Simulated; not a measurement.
# Cr4BaAs2, PBE with spin-orbit coupling: a self-consistent calculation at fixed positions

Program: an electronic-structure code (development build), plane waves with its own PAW datasets. The cell is a known structure type with other elements put in, at an estimated volume. It was generated, and needn't be a real material.

## Input

Lengths are in Å, energies in eV and positions fractional. Keys for the starting density, mixing and convergence are left out.

```yaml
crystal:
  lattice:
    - [2.080951, 3.604311, 0.0]
    - [-2.080951, 3.604311, 0.0]
    - [0.0, -2.402874, 8.019407]
  atoms:
    - { symbol: Cr, position: [0.1438, 0.1438, 0.4314], spin: 3, spin_axis: [0.0, -0.28702, 0.95792] }
    - { symbol: Cr, position: [0.8562, 0.8562, 0.5686], spin: 3, spin_axis: [0.0, -0.28702, 0.95792] }
    - { symbol: Cr, position: [0.4423, 0.4423, 0.3269], spin: 3, spin_axis: [0.0, -0.28702, 0.95792] }
    - { symbol: Cr, position: [0.5577, 0.5577, 0.6731], spin: 3, spin_axis: [0.0, -0.28702, 0.95792] }
    - { symbol: Ba, position: [0.0, 0.0, 0.0] }
    - { symbol: As, position: [0.2436, 0.2436, 0.7308] }
    - { symbol: As, position: [0.7564, 0.7564, 0.2692] }
kpoints:
  mp_grid: { grid: [5, 5, 3], shift: [0.0, 0.0, 0.5] }
magnetization:
  noncollinear: true
  spin_orbit: true
scf:
  occupations: { method: fermi_dirac }
hamiltonian:
  pseudopotentials: { kind: paw_fr }
  xc: pbe
basis:
  ecutwfc: 420
```

## Result

- Free energy: -29179.0845 eV per cell, -4168.4406 eV per atom (its zero depends on the PAW datasets)
- Energy extrapolated to zero smearing: -29178.9581 eV per cell
- Valence electrons: 96
- k-points at the start of the run: 75 (the crystal's symmetry wasn't imposed)
- Spin: spinor wavefunctions
- Total spin moment of the cell: about (0.0, -0.1, 0.0) μB

Electrons near each atom are the smooth valence density's integral over a sphere (radii in Å: Cr 1.40, Ba 1.40, As 1.40). The spheres may overlap, only waves up to 11 Å⁻¹ are summed, and the values aren't ionic charges. The spin moments are the program's own, under a smooth weight round each atom that overlaps its neighbours', so an atom can show some of a neighbour's spin and they needn't add up to the total.

| Atom | Electrons | Spin moment (x, y, z), μB |
|---|---|---|
| Cr 1 | 13.66 | 0.00, 1.09, -1.04 |
| Cr 2 | 13.66 | 0.00, 0.82, 1.27 |
| Cr 3 | 13.65 | 0.00, -1.17, 1.33 |
| Cr 4 | 13.65 | 0.00, -0.82, -1.57 |
| Ba 5 | 7.49 | 0.00, 0.00, 0.00 |
| As 6 | 14.53 | 0.00, 0.00, -0.02 |
| As 7 | 14.53 | 0.00, -0.01, 0.02 |

Long-wave Fourier components of the smooth valence density, as its integral over the cell times exp(-iG·r), in electrons:

| h k l | d, Å | Re | Im |
|---|---|---|---|
| 0 0 1 | 8.019 | -31.0 | 0.00 |
| 0 0 2 | 4.010 | -15.8 | 0.00 |
| 0 1 0 | 3.564 | -1.19 | 0.00 |
| 1 0 0 | 3.564 | -1.19 | 0.00 |
| 1 1 -1 | 3.564 | -1.19 | 0.00 |
| 0 1 -1 | 3.453 | -6.94 | 0.00 |
| 1 0 -1 | 3.453 | -6.94 | 0.00 |
| 1 1 0 | 3.453 | -6.94 | 0.00 |
| 0 1 1 | 3.092 | 9.19 | 0.00 |
| 1 0 1 | 3.092 | 9.19 | 0.00 |
| 1 1 -2 | 3.092 | 9.19 | 0.00 |
| 0 1 -2 | 2.885 | 7.87 | 0.00 |
| 1 0 -2 | 2.885 | 7.87 | 0.00 |
| 1 1 1 | 2.885 | 7.87 | 0.00 |

This state isn't known to be the ground state.
